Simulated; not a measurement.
# In2Ho2, PBE: a self-consistent calculation at fixed positions

Program: an electronic-structure code (development build), plane waves with its own PAW datasets. The cell is a crystal's, with a point defect. It was generated, and needn't be a real material.

## Input

Lengths are in Å, energies in eV and positions fractional. Keys for the starting density, mixing and convergence are left out.

```yaml
crystal:
  lattice:
    - [7.441638, 0.006987, -0.036868]
    - [0.003493, 3.709904, -0.005307]
    - [-0.018434, -0.005307, 3.762818]
  atoms:
    - { symbol: In, position: [0.014924, 0.038772, 0.988737] }
    - { symbol: Ho, position: [0.494702, 0.042344, 0.994943] }
    - { symbol: In, position: [0.260122, 0.49534, 0.518043] }
    - { symbol: Ho, position: [0.731058, 0.52451, 0.487317] }
kpoints:
  mp_grid: { grid: [3, 5, 5], shift: [0.0, 0.0, 0.0] }
magnetization:
  spin_polarized: false
scf:
  occupations: { method: fermi_dirac }
  lower_state_search: "off"
hamiltonian:
  pseudopotentials: { kind: paw }
  xc: pbe
basis:
  ecutwfc: 420
```

## Result

- Free energy: -33830.2673 eV per cell, -8457.5668 eV per atom (its zero depends on the PAW datasets)
- Energy extrapolated to zero smearing: -33829.6316 eV per cell
- Valence electrons: 68
- k-points at the start of the run: 38
- Spin: not polarised

Electrons near each atom are the smooth valence density's integral over a sphere (radii in Å: In 1.40, Ho 1.40). The spheres may overlap, only waves up to 11 Å⁻¹ are summed, and the values aren't ionic charges.

| Atom | Electrons |
|---|---|
| In 1 | 11.42 |
| Ho 2 | 19.11 |
| In 3 | 11.50 |
| Ho 4 | 19.05 |

Long-wave Fourier components of the smooth valence density, as its integral over the cell times exp(-iG·r), in electrons:

| h k l | d, Å | Re | Im |
|---|---|---|---|
| 1 0 0 | 7.441 | -10.6 | 5.66 |
| 0 0 1 | 3.763 | 0.09 | 0.92 |
| 2 0 0 | 3.721 | 0.34 | -3.12 |
| 0 1 0 | 3.710 | -0.60 | -4.12 |
| 1 0 -1 | 3.371 | -6.21 | -7.65 |
| 1 0 1 | 3.345 | -1.87 | -7.24 |
| 1 1 0 | 3.323 | -6.52 | -5.61 |
| 1 -1 0 | 3.318 | -1.00 | -8.77 |
| 2 0 -1 | 2.659 | 37.9 | 0.60 |
| 0 1 -1 | 2.646 | 36.8 | -7.60 |
| 0 1 1 | 2.638 | 37.5 | -5.48 |
| 2 0 1 | 2.633 | 37.0 | 2.72 |
| 2 1 0 | 2.630 | 37.0 | -4.81 |
| 2 -1 0 | 2.625 | 36.1 | 8.07 |

This state isn't known to be the ground state.
